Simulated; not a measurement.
# Al2Cd2, PBE: a self-consistent calculation at fixed positions

Program: an electronic-structure code (development build), plane waves with its own PAW datasets. The cell is a known structure type with other elements put in, then strained and with its atoms displaced. It was generated, and needn't be a real material.

## Input

Lengths are in Å, energies in eV and positions fractional. Keys for the starting density, mixing and convergence are left out.

```yaml
crystal:
  lattice:
    - [2.937774, 0.058297, -0.022408]
    - [-1.4184, 2.639892, -0.010608]
    - [-1.519547, 0.784676, 9.090932]
  atoms:
    - { symbol: Al, position: [0.374942, 0.635265, 0.117808] }
    - { symbol: Al, position: [0.651483, 0.405973, 0.89643] }
    - { symbol: Cd, position: [0.85192, 0.118032, 0.624843] }
    - { symbol: Cd, position: [0.067327, 0.848541, 0.360732] }
kpoints:
  mp_grid: { grid: [7, 7, 2], shift: [0.0, 0.0, 0.0] }
magnetization:
  spin_polarized: false
scf:
  occupations: { method: methfessel_paxton, width: 0.0291 }
  lower_state_search: "off"
hamiltonian:
  pseudopotentials: { kind: paw }
  xc: pbe
basis:
  ecutwfc: 420
```

## Result

- Free energy: -17583.3195 eV per cell, -4395.8299 eV per atom (its zero depends on the PAW datasets)
- Energy extrapolated to zero smearing: -17583.3195 eV per cell
- Valence electrons: 46
- k-points at the start of the run: 50
- Spin: not polarised

Electrons near each atom are the smooth valence density's integral over a sphere (radii in Å: Al 1.40, Cd 1.40). The spheres may overlap, only waves up to 11 Å⁻¹ are summed, and the values aren't ionic charges.

| Atom | Electrons |
|---|---|
| Al 1 | 2.19 |
| Al 2 | 2.09 |
| Cd 3 | 18.85 |
| Cd 4 | 18.92 |

Long-wave Fourier components of the smooth valence density, as its integral over the cell times exp(-iG·r), in electrons:

| h k l | d, Å | Re | Im |
|---|---|---|---|
| 0 0 1 | 9.085 | -21.7 | -1.33 |
| 0 0 2 | 4.543 | -2.35 | -0.33 |
| 0 0 3 | 3.028 | 20.9 | 2.98 |
| 0 1 0 | 2.659 | 15.8 | 1.77 |
| 0 1 1 | 2.610 | 2.45 | 0.41 |
| 1 0 0 | 2.598 | 18.0 | 4.75 |
| 1 0 -1 | 2.578 | -1.52 | -0.33 |
| 1 -1 -1 | 2.522 | 16.3 | 1.70 |
| 0 1 -1 | 2.497 | -23.5 | -1.37 |
| 1 -1 0 | 2.486 | 1.08 | 0.17 |
| 1 0 1 | 2.425 | -21.5 | -6.57 |
| 0 1 2 | 2.381 | -17.6 | -3.50 |
| 1 0 -2 | 2.377 | -15.2 | -2.50 |
| 1 -1 -2 | 2.377 | -22.2 | -1.30 |

This state isn't known to be the ground state.
